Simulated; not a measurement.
# Cd2O2S2La2, r2SCAN: a self-consistent calculation at fixed positions

Program: an electronic-structure code (development build), plane waves with its own PAW datasets. The cell is a known structure type with other elements put in, then strained and with its atoms displaced. It was generated, and needn't be a real material.

## Input

Lengths are in Å, energies in eV and positions fractional. Keys for the starting density, mixing and convergence are left out.

```yaml
crystal:
  lattice:
    - [4.165118, 0.004446, 0.006949]
    - [0.004446, 4.055027, 0.07485]
    - [0.01551, 0.167054, 9.169433]
  atoms:
    - { symbol: Cd, position: [0.805068, 0.29263, 0.485463] }
    - { symbol: Cd, position: [0.227432, 0.707469, 0.483588] }
    - { symbol: O, position: [0.714481, 0.237076, 0.005924] }
    - { symbol: O, position: [0.257789, 0.723567, 0.988339] }
    - { symbol: S, position: [0.217966, 0.263243, 0.687375] }
    - { symbol: S, position: [0.810903, 0.747722, 0.297614] }
    - { symbol: La, position: [0.276802, 0.193378, 0.130265] }
    - { symbol: La, position: [0.778833, 0.733372, 0.883843] }
kpoints:
  mp_grid: { grid: [4, 5, 2], shift: [0.5, 0.0, 0.5] }
magnetization:
  spin_polarized: false
scf:
  occupations: { method: gaussian, width: 0.0129 }
  lower_state_search: "off"
hamiltonian:
  pseudopotentials: { kind: paw }
  xc: r2scan
basis:
  ecutwfc: 500
```

## Result

- Free energy: -32024.1298 eV per cell, -4003.0162 eV per atom (its zero depends on the PAW datasets)
- Energy extrapolated to zero smearing: -32024.1298 eV per cell
- Valence electrons: 86
- k-points at the start of the run: 20
- Spin: not polarised

Electrons near each atom are the smooth valence density's integral over a sphere (radii in Å: Cd 1.40, O 0.95, S 1.32, La 1.40). The spheres may overlap, only waves up to 11 Å⁻¹ are summed, and the values aren't ionic charges.

| Atom | Electrons |
|---|---|
| Cd 1 | 18.92 |
| Cd 2 | 18.94 |
| O 3 | 5.80 |
| O 4 | 5.78 |
| S 5 | 5.36 |
| S 6 | 5.47 |
| La 7 | 8.33 |
| La 8 | 8.34 |

Long-wave Fourier components of the smooth valence density, as its integral over the cell times exp(-iG·r), in electrons:

| h k l | d, Å | Re | Im |
|---|---|---|---|
| 0 0 1 | 9.165 | -16.1 | -4.25 |
| 0 0 2 | 4.582 | 37.0 | 6.18 |
| 1 0 0 | 4.165 | 8.59 | -1.23 |
| 0 1 0 | 4.053 | -7.69 | 0.23 |
| 1 0 1 | 3.797 | -9.98 | 1.44 |
| 1 0 -1 | 3.787 | -8.39 | 1.30 |
| 0 1 1 | 3.758 | 7.60 | -0.46 |
| 0 1 -1 | 3.657 | 9.40 | 2.15 |
| 0 1 2 | 3.093 | -20.5 | -3.08 |
| 1 0 2 | 3.087 | -6.33 | 2.76 |
| 1 0 -2 | 3.077 | 14.1 | -3.05 |
| 0 0 3 | 3.055 | -17.9 | -5.94 |
| 0 1 -2 | 2.982 | 5.09 | 3.38 |
| 1 1 0 | 2.908 | 19.1 | -0.27 |

This state isn't known to be the ground state.
